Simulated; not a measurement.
# Sn4CaBaO8, PBE: a self-consistent calculation at fixed positions

Program: an electronic-structure code (development build), plane waves with its own PAW datasets. The cell is a known structure type with other elements put in, then strained and with its atoms displaced. It was generated, and needn't be a real material.

## Input

Lengths are in Å, energies in eV and positions fractional. Keys for the starting density, mixing and convergence are left out.

```yaml
crystal:
  lattice:
    - [-0.023728, -0.019151, 5.438373]
    - [4.41563, -4.890329, 2.717298]
    - [4.450588, 4.900395, -2.755244]
  atoms:
    - { symbol: Sn, position: [0.627815, 0.117464, 0.452387] }
    - { symbol: Sn, position: [0.275985, 0.874985, 0.533227] }
    - { symbol: Sn, position: [0.637022, 0.535041, 0.882354] }
    - { symbol: Sn, position: [0.285315, 0.463162, 0.127021] }
    - { symbol: Ca, position: [0.943638, 0.494815, 0.508053] }
    - { symbol: Ba, position: [0.004839, 0.99879, 0.998658] }
    - { symbol: O, position: [0.274504, 0.126821, 0.463107] }
    - { symbol: O, position: [0.920222, 0.881514, 0.538947] }
    - { symbol: O, position: [0.270268, 0.534984, 0.869201] }
    - { symbol: O, position: [0.939401, 0.459333, 0.119321] }
    - { symbol: O, position: [0.409499, 0.662165, 0.321739] }
    - { symbol: O, position: [0.743976, 0.326805, 0.659399] }
    - { symbol: O, position: [0.574268, 0.185795, 0.187036] }
    - { symbol: O, position: [0.587883, 0.806117, 0.811623] }
kpoints:
  mp_grid: { grid: [4, 3, 3], shift: [0.5, 0.0, 0.0] }
magnetization:
  spin_polarized: false
scf:
  occupations: { method: fermi_dirac }
  lower_state_search: "off"
hamiltonian:
  pseudopotentials: { kind: paw }
  xc: pbe
basis:
  ecutwfc: 420
```

## Result

- Free energy: -36401.9568 eV per cell, -2600.1398 eV per atom (its zero depends on the PAW datasets)
- Energy extrapolated to zero smearing: -36401.9068 eV per cell
- Valence electrons: 124
- k-points at the start of the run: 18
- Spin: not polarised

Electrons near each atom are the smooth valence density's integral over a sphere (radii in Å: Sn 1.40, Ca 1.40, Ba 1.40, O 0.95). The spheres may overlap, only waves up to 11 Å⁻¹ are summed, and the values aren't ionic charges.

| Atom | Electrons |
|---|---|
| Sn 1 | 13.26 |
| Sn 2 | 12.87 |
| Sn 3 | 13.06 |
| Sn 4 | 13.20 |
| Ca 5 | 8.33 |
| Ba 6 | 7.31 |
| O 7 | 5.77 |
| O 8 | 5.83 |
| O 9 | 5.74 |
| O 10 | 5.86 |
| O 11 | 5.78 |
| O 12 | 5.75 |
| O 13 | 5.72 |
| O 14 | 5.68 |

Long-wave Fourier components of the smooth valence density, as its integral over the cell times exp(-iG·r), in electrons:

| h k l | d, Å | Re | Im |
|---|---|---|---|
| 0 0 1 | 6.573 | -11.1 | -0.99 |
| 0 1 0 | 6.559 | -11.3 | -0.42 |
| 0 1 -1 | 4.886 | -15.8 | 1.06 |
| 1 1 -1 | 4.766 | -14.1 | -1.96 |
| 1 0 0 | 4.738 | -11.5 | -1.12 |
| 1 0 -1 | 4.654 | 11.6 | -0.95 |
| 1 1 0 | 4.618 | 10.5 | 1.51 |
| 0 1 1 | 4.433 | -38.5 | -0.32 |
| 1 1 -2 | 3.382 | -11.0 | -2.90 |
| 1 2 -1 | 3.364 | -11.6 | -2.34 |
| 1 -1 0 | 3.358 | -11.3 | -0.76 |
| 1 0 1 | 3.348 | -12.6 | 0.69 |
| 0 0 2 | 3.287 | 22.3 | 0.04 |
| 0 2 0 | 3.279 | 23.2 | 0.31 |

This state isn't known to be the ground state.
